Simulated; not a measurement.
# B6Cr2Lu, PBE: a self-consistent calculation at fixed positions

Program: an electronic-structure code (development build), plane waves with its own PAW datasets. The cell is a known structure type with other elements put in, then strained and with its atoms displaced. It was generated, and needn't be a real material.

## Input

Lengths are in Å, energies in eV and positions fractional. Keys for the starting density, mixing and convergence are left out.

```yaml
crystal:
  lattice:
    - [-1.606106, 3.276048, 4.101101]
    - [3.149671, -0.036377, 0.005052]
    - [1.530184, 3.225636, -4.090042]
  atoms:
    - { symbol: B, position: [0.532411, 0.291462, 0.941058] }
    - { symbol: B, position: [0.068914, 0.31167, 0.470353] }
    - { symbol: B, position: [0.47075, 0.720883, 0.070561] }
    - { symbol: B, position: [0.96212, 0.72916, 0.536864] }
    - { symbol: Cr, position: [0.323289, 0.847945, 0.633226] }
    - { symbol: Cr, position: [0.643436, 0.142036, 0.352996] }
    - { symbol: Lu, position: [0.003434, 0.987658, 0.011449] }
    - { symbol: B, position: [0.640982, 0.517763, 0.624829] }
    - { symbol: B, position: [0.345158, 0.495449, 0.348795] }
kpoints:
  mp_grid: { grid: [4, 6, 4], shift: [0.0, 0.5, 0.5] }
magnetization:
  spin_polarized: false
scf:
  occupations: { method: cold, width: 0.0267 }
  lower_state_search: "off"
hamiltonian:
  pseudopotentials: { kind: paw }
  xc: pbe
basis:
  ecutwfc: 420
```

## Result

- Free energy: -22427.2763 eV per cell, -2491.9196 eV per atom (its zero depends on the PAW datasets)
- Energy extrapolated to zero smearing: -22427.2762 eV per cell
- Valence electrons: 71
- k-points at the start of the run: 48
- Spin: not polarised

Electrons near each atom are the smooth valence density's integral over a sphere (radii in Å: B 1.15, Cr 1.40, Lu 1.40). The spheres may overlap, only waves up to 11 Å⁻¹ are summed, and the values aren't ionic charges.

| Atom | Electrons |
|---|---|
| B 1 | 3.23 |
| B 2 | 3.52 |
| B 3 | 3.35 |
| B 4 | 3.52 |
| Cr 5 | 14.54 |
| Cr 6 | 14.38 |
| Lu 7 | 22.95 |
| B 8 | 3.24 |
| B 9 | 3.48 |

Long-wave Fourier components of the smooth valence density, as its integral over the cell times exp(-iG·r), in electrons:

| h k l | d, Å | Re | Im |
|---|---|---|---|
| 1 0 0 | 5.102 | 5.72 | -2.34 |
| 0 0 1 | 5.084 | 2.84 | -2.51 |
| 1 0 -1 | 4.098 | 10.3 | 0.60 |
| 1 0 1 | 3.250 | 30.5 | 1.71 |
| 0 1 0 | 2.943 | 24.1 | 1.92 |
| 1 -1 -1 | 2.936 | 23.0 | -0.26 |
| 1 -1 0 | 2.860 | 0.31 | -2.80 |
| 0 1 1 | 2.808 | 0.55 | -1.24 |
| 2 0 0 | 2.551 | 11.4 | -2.65 |
| 0 0 2 | 2.542 | 15.2 | -2.80 |
| 2 0 -1 | 2.522 | 30.0 | 3.38 |
| 1 0 -2 | 2.515 | 29.4 | 2.17 |
| 0 1 -1 | 2.347 | 18.9 | 1.83 |
| 2 -1 -1 | 2.344 | 21.4 | 0.29 |

This state isn't known to be the ground state.
